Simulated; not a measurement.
# Nd4Pb2Cu9Ni, a composed functional: a self-consistent calculation at fixed positions

Program: an electronic-structure code (development build), plane waves with its own PAW datasets. The cell is a crystal's, with a point defect. It was generated, and needn't be a real material.

## Input

Lengths are in Å, energies in eV and positions fractional. Keys for the starting density, mixing and convergence are left out.

```yaml
crystal:
  lattice:
    - [4.380327, 0.085323, 0.050903]
    - [2.031146, -8.084061, -0.175162]
    - [-0.104088, -0.22011, -9.032395]
  atoms:
    - { symbol: Nd, position: [0.763563, 0.414354, 0.748011] }
    - { symbol: Nd, position: [0.202008, 0.587195, 0.242009] }
    - { symbol: Nd, position: [0.018895, 0.003823, 0.01204] }
    - { symbol: Nd, position: [0.001518, 0.004333, 0.495793] }
    - { symbol: Pb, position: [0.429117, 0.11407, 0.756825] }
    - { symbol: Pb, position: [0.576584, 0.908317, 0.239706] }
    - { symbol: Cu, position: [0.214263, 0.628431, 0.890306] }
    - { symbol: Cu, position: [0.796294, 0.383785, 0.384055] }
    - { symbol: Cu, position: [0.828068, 0.379171, 0.098605] }
    - { symbol: Cu, position: [0.189866, 0.614023, 0.61987] }
    - { symbol: Cu, position: [0.306448, 0.318434, 0.981585] }
    - { symbol: Cu, position: [0.64741, 0.665135, 0.469653] }
    - { symbol: Cu, position: [0.62809, 0.688718, 0.016637] }
    - { symbol: Ni, position: [0.349867, 0.304519, 0.507291] }
    - { symbol: Cu, position: [0.626519, 0.795608, 0.745836] }
    - { symbol: Cu, position: [0.415159, 0.206022, 0.253446] }
kpoints:
  mp_grid: { grid: [4, 3, 2], shift: [0.5, 0.0, 0.0] }
magnetization:
  spin_polarized: false
scf:
  occupations: { method: methfessel_paxton, width: 0.2657 }
  lower_state_search: "off"
hamiltonian:
  pseudopotentials: { kind: paw }
  xc:
    exchange: { pbe: { weight: 1.0, kappa: 0.677, mu: 0.2771 } }
    correlation: pbe
basis:
  ecutwfc: 420
```

## Result

- Free energy: -119198.0741 eV per cell, -7449.8796 eV per atom (its zero depends on the PAW datasets)
- Energy extrapolated to zero smearing: -119197.9808 eV per cell
- Valence electrons: 273
- k-points at the start of the run: 12
- Spin: not polarised

Electrons near each atom are the smooth valence density's integral over a sphere (radii in Å: Nd 1.40, Pb 1.40, Cu 1.40, Ni 1.38). The spheres may overlap, only waves up to 11 Å⁻¹ are summed, and the values aren't ionic charges.

| Atom | Electrons |
|---|---|
| Nd 1 | 11.55 |
| Nd 2 | 11.54 |
| Nd 3 | 11.52 |
| Nd 4 | 11.44 |
| Pb 5 | 12.30 |
| Pb 6 | 12.31 |
| Cu 7 | 18.52 |
| Cu 8 | 18.56 |
| Cu 9 | 18.51 |
| Cu 10 | 18.48 |
| Cu 11 | 18.62 |
| Cu 12 | 18.48 |
| Cu 13 | 18.60 |
| Ni 14 | 17.51 |
| Cu 15 | 18.37 |
| Cu 16 | 18.56 |

Long-wave Fourier components of the smooth valence density, as its integral over the cell times exp(-iG·r), in electrons:

| h k l | d, Å | Re | Im |
|---|---|---|---|
| 0 0 1 | 9.023 | 4.09 | -2.39 |
| 0 1 0 | 8.115 | -48.9 | -1.82 |
| 0 1 1 | 6.184 | -31.4 | 0.38 |
| 0 1 -1 | 5.894 | 32.6 | 3.21 |
| 0 0 2 | 4.511 | 21.3 | 2.93 |
| 1 0 0 | 4.267 | -35.8 | -1.15 |
| 1 1 0 | 4.186 | -29.1 | -2.97 |
| 0 2 0 | 4.058 | -34.1 | -4.97 |
| 0 1 2 | 4.027 | -22.9 | -5.30 |
| 1 0 -1 | 3.909 | -13.9 | -7.02 |
| 0 1 -2 | 3.864 | -27.8 | 0.64 |
| 1 1 -1 | 3.809 | 10.4 | -4.97 |
| 1 0 1 | 3.808 | 19.3 | -5.85 |
| 1 1 1 | 3.785 | -15.1 | -3.11 |

This state isn't known to be the ground state.
